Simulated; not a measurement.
# NaTiS2, a composed functional: a self-consistent calculation at fixed positions

Program: an electronic-structure code (development build), plane waves with its own PAW datasets. The cell is a crystal's, with a point defect. It was generated, and needn't be a real material.

## Input

Lengths are in Å, energies in eV and positions fractional. Keys for the starting density, mixing and convergence are left out.

```yaml
crystal:
  lattice:
    - [1.716444, 2.980799, -0.012389]
    - [-1.713733, 2.979235, -0.007782]
    - [-1.723748, 0.969523, 6.858559]
  atoms:
    - { symbol: Na, position: [0.023788, 0.014782, 0.986824] }
    - { symbol: Ti, position: [0.496314, 0.011898, 0.49555], spin: 1.0 }
    - { symbol: S, position: [0.184012, 0.503279, 0.833428] }
    - { symbol: S, position: [0.75003, 0.547482, 0.180028] }
kpoints:
  mp_grid: { grid: [6, 6, 3], shift: [0, 0, 0] }
magnetization:
  spin_polarized: true
scf:
  occupations: { method: fermi_dirac }
hamiltonian:
  pseudopotentials: { kind: paw }
  xc:
    exchange: hjs_pbesol
    correlation: pbesol
    exx: { coeff: 0.177, omega: 0.295 }
basis:
  ecutwfc: 420
```

## Result

- Free energy: -5733.5581 eV per cell, -1433.3895 eV per atom (its zero depends on the PAW datasets)
- Energy extrapolated to zero smearing: -5733.5387 eV per cell
- Valence electrons: 33
- k-points at the start of the run: 56
- Spin: collinear
- Total spin moment of the cell: about 1.1 μB

Electrons near each atom are the smooth valence density's integral over a sphere (radii in Å: Na 1.40, Ti 1.40, S 1.32). The spheres may overlap, only waves up to 11 Å⁻¹ are summed, and the values aren't ionic charges. The spin moments are the program's own, from other spheres that don't overlap.

| Atom | Electrons | Spin moment, μB |
|---|---|---|
| Na 1 | 9.51 | 0.00 |
| Ti 2 | 10.29 | 1.12 |
| S 3 | 5.35 | -0.09 |
| S 4 | 5.26 | -0.11 |

Long-wave Fourier components of the smooth valence density, as its integral over the cell times exp(-iG·r), in electrons:

| h k l | d, Å | Re | Im |
|---|---|---|---|
| 0 0 1 | 6.859 | 2.56 | 0.20 |
| 0 0 2 | 3.430 | 10.9 | 1.96 |
| 1 1 0 | 2.952 | -2.36 | -1.29 |
| 1 0 0 | 2.941 | 0.56 | -0.95 |
| 0 1 1 | 2.941 | -2.10 | 0.58 |
| 1 0 -1 | 2.861 | 9.59 | -2.50 |
| 1 1 1 | 2.857 | 8.60 | -1.23 |
| 0 1 0 | 2.856 | 8.70 | -0.37 |
| 1 1 -1 | 2.586 | 14.8 | -2.23 |
| 0 1 2 | 2.572 | 15.0 | -0.31 |
| 1 0 1 | 2.568 | 16.0 | 0.51 |
| 1 0 -2 | 2.417 | -3.07 | -2.52 |
| 0 1 -1 | 2.411 | -1.82 | -0.22 |
| 1 1 2 | 2.406 | -1.76 | -0.43 |

This state isn't known to be the ground state.
